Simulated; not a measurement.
# F6CdPdSi4Sr4Ca4, RPBE: a self-consistent calculation at fixed positions

Program: an electronic-structure code (development build), plane waves with its own PAW datasets. The cell is a stack of two films. It was generated, and needn't be a real material.

## Input

Lengths are in Å, energies in eV and positions fractional. Keys for the starting density, mixing and convergence are left out.

```yaml
crystal:
  lattice:
    - [7.755989, -0.110079, -0.111532]
    - [-0.070347, 5.117265, 0.086421]
    - [-0.185382, 0.224771, 13.50851]
  atoms:
    - { symbol: F, position: [0.286159, 0.690864, 0.173344] }
    - { symbol: F, position: [0.127204, 0.177104, 0.107904] }
    - { symbol: F, position: [0.963563, 0.690677, 0.027968] }
    - { symbol: F, position: [0.782559, 0.027495, 0.176621] }
    - { symbol: F, position: [0.465922, 0.988876, 0.044386] }
    - { symbol: F, position: [0.63905, 0.534128, 0.111097] }
    - { symbol: Cd, position: [0.536911, 0.879734, 0.175594] }
    - { symbol: Pd, position: [0.03781, 0.853597, 0.175281] }
    - { symbol: Si, position: [0.06494, 0.04888, 0.347166] }
    - { symbol: Si, position: [0.041907, 0.517012, 0.704975] }
    - { symbol: Si, position: [0.560859, 0.052903, 0.861551] }
    - { symbol: Si, position: [0.545343, 0.55843, 0.506321] }
    - { symbol: Sr, position: [0.836457, 0.063084, 0.545722] }
    - { symbol: Sr, position: [0.296493, 0.521883, 0.914156] }
    - { symbol: Sr, position: [0.34503, 0.049108, 0.656426] }
    - { symbol: Sr, position: [0.789888, 0.542297, 0.299188] }
    - { symbol: Ca, position: [0.977149, 0.014409, 0.834194] }
    - { symbol: Ca, position: [0.174463, 0.559011, 0.476022] }
    - { symbol: Ca, position: [0.467679, 0.037678, 0.364926] }
    - { symbol: Ca, position: [0.655455, 0.537576, 0.722463] }
kpoints:
  mp_grid: { grid: [3, 4, 2], shift: [0.0, 0.5, 0.0] }
magnetization:
  spin_polarized: false
scf:
  occupations: { method: cold, width: 0.0941 }
  lower_state_search: "off"
hamiltonian:
  pseudopotentials: { kind: paw }
  xc: rpbe
total_charge: 1
basis:
  ecutwfc: 420
```

## Result

- Free energy: -44155.8156 eV per cell, -2207.7908 eV per atom (its zero depends on the PAW datasets)
- Energy extrapolated to zero smearing: -44155.8200 eV per cell
- Valence electrons: 175
- k-points at the start of the run: 12
- Spin: not polarised

Electrons near each atom are the smooth valence density's integral over a sphere (radii in Å: F 0.96, Cd 1.40, Pd 1.40, Si 1.40, Sr 1.40, Ca 1.40). The spheres may overlap, only waves up to 11 Å⁻¹ are summed, and the values aren't ionic charges.

| Atom | Electrons |
|---|---|
| F 1 | 6.64 |
| F 2 | 6.64 |
| F 3 | 6.60 |
| F 4 | 6.67 |
| F 5 | 6.71 |
| F 6 | 6.64 |
| Cd 7 | 19.10 |
| Pd 8 | 17.12 |
| Si 9 | 3.02 |
| Si 10 | 3.02 |
| Si 11 | 2.83 |
| Si 12 | 3.07 |
| Sr 13 | 7.99 |
| Sr 14 | 7.90 |
| Sr 15 | 7.99 |
| Sr 16 | 8.00 |
| Ca 17 | 8.30 |
| Ca 18 | 8.40 |
| Ca 19 | 8.39 |
| Ca 20 | 8.40 |

Long-wave Fourier components of the smooth valence density, as its integral over the cell times exp(-iG·r), in electrons:

| h k l | d, Å | Re | Im |
|---|---|---|---|
| 0 0 1 | 13.499 | 21.1 | -38.4 |
| 1 0 0 | 7.752 | -3.15 | 0.21 |
| 1 0 -1 | 6.803 | -3.26 | -5.59 |
| 0 0 2 | 6.750 | -18.8 | -38.6 |
| 1 0 1 | 6.644 | 4.91 | 0.26 |
| 1 0 -2 | 5.161 | -1.16 | -16.6 |
| 0 1 0 | 5.114 | 25.5 | 30.5 |
| 1 0 2 | 5.023 | 8.13 | -9.16 |
| 0 1 1 | 4.835 | 34.2 | -3.06 |
| 0 1 -1 | 4.731 | -15.7 | 35.5 |
| 0 0 3 | 4.500 | -36.6 | -10.2 |
| 1 -1 0 | 4.323 | -3.52 | 0.09 |
| 1 1 0 | 4.216 | -2.15 | -0.11 |
| 1 -1 -1 | 4.170 | 4.72 | -12.8 |

This state isn't known to be the ground state.
